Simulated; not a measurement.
# ZnNi, a composed functional: a self-consistent calculation at fixed positions

Program: an electronic-structure code (development build), plane waves with its own PAW datasets. The cell matches entry 1523094 of the Crystallography Open Database, at 0.997 times its volume per atom.

## Input

Lengths are in Å, energies in eV and positions fractional. Keys for the starting density, mixing and convergence are left out.

```yaml
crystal:
  lattice:
    - [0.0, 2.70299765, 2.70299765]
    - [2.70299765, 0.0, 2.70299765]
    - [2.70299765, 2.70299765, 0.0]
  atoms:
    - { symbol: Zn, position: [0.25, 0.25, 0.25] }
    - { symbol: Ni, position: [0.0, 0.0, 0.0] }
kpoints:
  mp_grid: { grid: [6, 6, 6], shift: [0.0, 0.0, 0.0] }
magnetization:
  spin_polarized: false
scf:
  occupations: { method: fermi_dirac, width: 0.1202 }
  lower_state_search: "off"
hamiltonian:
  pseudopotentials: { kind: paw }
  xc: { exchange: rpbe, correlation: none }
basis:
  ecutwfc: 420
```

## Result

- Free energy: -9092.7403 eV per cell, -4546.3702 eV per atom (its zero depends on the PAW datasets)
- Energy extrapolated to zero smearing: -9092.7027 eV per cell
- Valence electrons: 30
- k-points at the start of the run: 16
- Spin: not polarised

Electrons near each atom are the smooth valence density's integral over a sphere (radii in Å: Zn 1.40, Ni 1.38). The spheres may overlap, only waves up to 11 Å⁻¹ are summed, and the values aren't ionic charges.

| Atom | Electrons |
|---|---|
| Zn 1 | 11.37 |
| Ni 2 | 17.47 |

Long-wave Fourier components of the smooth valence density, as its integral over the cell times exp(-iG·r), in electrons:

| h k l | d, Å | Re | Im |
|---|---|---|---|
| 0 0 1 | 3.121 | 13.8 | -8.58 |
| 0 1 0 | 3.121 | 13.8 | -8.58 |
| 1 0 0 | 3.121 | 13.8 | -8.58 |
| 1 1 1 | 3.121 | 13.8 | 8.58 |
| 0 1 1 | 2.703 | 4.99 | 0.00 |
| 1 0 1 | 2.703 | 4.99 | 0.00 |
| 1 1 0 | 2.703 | 4.99 | 0.00 |
| 0 1 -1 | 1.911 | 16.3 | 0.00 |
| 1 0 -1 | 1.911 | 16.3 | 0.00 |
| 1 1 2 | 1.911 | 16.3 | 0.00 |
| 1 2 1 | 1.911 | 16.3 | 0.00 |
| 1 -1 0 | 1.911 | 16.3 | 0.00 |
| 2 1 1 | 1.911 | 16.3 | 0.00 |
| 1 1 -1 | 1.630 | 8.66 | -5.24 |

This state isn't known to be the ground state.
